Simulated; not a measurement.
# Sn2Se8Cu4Ba2, PBE: a self-consistent calculation at fixed positions

Program: an electronic-structure code (development build), plane waves with its own PAW datasets. The cell is strained, with displaced atoms. It was generated, and needn't be a real material.

## Input

Lengths are in Å, energies in eV and positions fractional. Keys for the starting density, mixing and convergence are left out.

```yaml
crystal:
  lattice:
    - [-11.000456, 0.134623, -0.071525]
    - [0.08952, -5.488675, 3.357721]
    - [-0.046171, 5.441688, 3.27958]
  atoms:
    - { symbol: Sn, position: [0.747326, 0.442144, 0.736231] }
    - { symbol: Sn, position: [0.246746, 0.73152, 0.438747] }
    - { symbol: Se, position: [0.747666, 0.101108, 0.330468] }
    - { symbol: Se, position: [0.251059, 0.324922, 0.109167] }
    - { symbol: Se, position: [0.750965, 0.801641, 0.687858] }
    - { symbol: Se, position: [0.253292, 0.68157, 0.803053] }
    - { symbol: Se, position: [0.929246, 0.49942, 0.99743] }
    - { symbol: Se, position: [0.071838, 0.981274, 0.484331] }
    - { symbol: Se, position: [0.564342, 0.491672, 0.981921] }
    - { symbol: Se, position: [0.426221, 0.997496, 0.488498] }
    - { symbol: Cu, position: [0.875786, 0.796696, 0.371232] }
    - { symbol: Cu, position: [0.132486, 0.359865, 0.794492] }
    - { symbol: Cu, position: [0.627257, 0.799557, 0.37358] }
    - { symbol: Cu, position: [0.378153, 0.370217, 0.800506] }
    - { symbol: Ba, position: [0.006062, 0.999744, 0.997937] }
    - { symbol: Ba, position: [0.497466, 0.015287, 0.009836] }
kpoints:
  mp_grid: { grid: [2, 3, 3], shift: [0.0, 0.5, 0.0] }
magnetization:
  spin_polarized: false
scf:
  occupations: { method: fermi_dirac }
  lower_state_search: "off"
hamiltonian:
  pseudopotentials: { kind: paw }
  xc: pbe
basis:
  ecutwfc: 420
```

## Result

- Free energy: -94211.8833 eV per cell, -5888.2427 eV per atom (its zero depends on the PAW datasets)
- Energy extrapolated to zero smearing: -94211.8819 eV per cell
- Valence electrons: 252
- k-points at the start of the run: 10
- Spin: not polarised

Electrons near each atom are the smooth valence density's integral over a sphere (radii in Å: Sn 1.40, Se 1.40, Cu 1.40, Ba 1.40). The spheres may overlap, only waves up to 11 Å⁻¹ are summed, and the values aren't ionic charges.

| Atom | Electrons |
|---|---|
| Sn 1 | 12.45 |
| Sn 2 | 12.46 |
| Se 3 | 15.13 |
| Se 4 | 15.15 |
| Se 5 | 15.20 |
| Se 6 | 15.21 |
| Se 7 | 15.17 |
| Se 8 | 15.22 |
| Se 9 | 15.24 |
| Se 10 | 15.20 |
| Cu 11 | 18.69 |
| Cu 12 | 18.61 |
| Cu 13 | 18.60 |
| Cu 14 | 18.73 |
| Ba 15 | 7.35 |
| Ba 16 | 7.36 |

Long-wave Fourier components of the smooth valence density, as the integral over the cell of the density times exp(-iG·r), in electrons:

| h k l | d, Å | Re | Im |
|---|---|---|---|
| 1 0 0 | 10.997 | -1.33 | -1.62 |
| 0 1 0 | 5.708 | -7.25 | 20.3 |
| 0 0 1 | 5.637 | -8.33 | 19.7 |
| 2 0 0 | 5.499 | -31.1 | 0.42 |
| 0 1 -1 | 5.463 | -85.7 | 0.61 |
| 1 -1 0 | 5.116 | 31.6 | 14.7 |
| 1 0 1 | 5.020 | 26.4 | -20.9 |
| 1 1 0 | 5.018 | -28.8 | 21.1 |
| 1 0 -1 | 5.013 | -28.7 | -16.5 |
| 1 -1 1 | 4.941 | 9.19 | 3.23 |
| 1 1 -1 | 4.846 | -8.38 | -2.59 |
| 2 -1 0 | 4.008 | 17.3 | 8.47 |
| 2 0 1 | 3.940 | 18.8 | -9.74 |
| 2 0 -1 | 3.933 | 18.2 | 13.5 |

This state isn't known to be the ground state.
